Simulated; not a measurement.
# In2Na2, r2SCAN: a self-consistent calculation at fixed positions

Program: an electronic-structure code (development build), plane waves with its own PAW datasets. The cell matches entry 1538895 of the Crystallography Open Database, at 1.004 times its volume per atom.

## Input

Lengths are in Å, energies in eV and positions fractional. Keys for the starting density, mixing and convergence are left out.

```yaml
crystal:
  lattice:
    - [0.0, 3.671191, 3.671191]
    - [3.671191, 0.0, 3.671191]
    - [3.671191, 3.671191, 0.0]
  atoms:
    - { symbol: In, position: [0.0, 0.0, 0.0] }
    - { symbol: In, position: [0.25, 0.25, 0.25] }
    - { symbol: Na, position: [0.5, 0.5, 0.5] }
    - { symbol: Na, position: [0.75, 0.75, 0.75] }
kpoints:
  mp_grid: { grid: [4, 4, 4], shift: [0.0, 0.0, 0.0] }
magnetization:
  spin_polarized: false
scf:
  occupations: { method: fermi_dirac }
  lower_state_search: "off"
hamiltonian:
  pseudopotentials: { kind: paw }
  xc: r2scan
basis:
  ecutwfc: 500
```

## Result

- Free energy: -14201.6576 eV per cell, -3550.4144 eV per atom (its zero depends on the PAW datasets)
- Energy extrapolated to zero smearing: -14201.6317 eV per cell
- Valence electrons: 44
- k-points at the start of the run: 8
- Spin: not polarised

Electrons near each atom are the smooth valence density's integral over a sphere (radii in Å: In 1.40, Na 1.40). The spheres may overlap, only waves up to 11 Å⁻¹ are summed, and the values aren't ionic charges.

| Atom | Electrons |
|---|---|
| In 1 | 11.43 |
| In 2 | 11.43 |
| Na 3 | 8.28 |
| Na 4 | 8.28 |

Long-wave Fourier components of the smooth valence density, as its integral over the cell times exp(-iG·r), in electrons:

| h k l | d, Å | Re | Im |
|---|---|---|---|
| 0 0 1 | 4.239 | 2.26 | -2.26 |
| 0 1 0 | 4.239 | 2.26 | -2.26 |
| 1 0 0 | 4.239 | 2.26 | -2.26 |
| 1 1 1 | 4.239 | 2.26 | 2.26 |
| 1 2 1 | 2.596 | 25.5 | 0.00 |
| 2 1 1 | 2.596 | 25.5 | 0.00 |
| 0 1 -1 | 2.596 | 25.5 | 0.00 |
| 1 0 -1 | 2.596 | 25.5 | 0.00 |
| 1 1 2 | 2.596 | 25.5 | 0.00 |
| 1 -1 0 | 2.596 | 25.5 | 0.00 |
| 0 1 2 | 2.214 | -0.34 | -0.34 |
| 0 2 1 | 2.214 | -0.34 | -0.34 |
| 1 0 2 | 2.214 | -0.34 | -0.34 |
| 1 1 -1 | 2.214 | -0.34 | 0.34 |

This state isn't known to be the ground state.
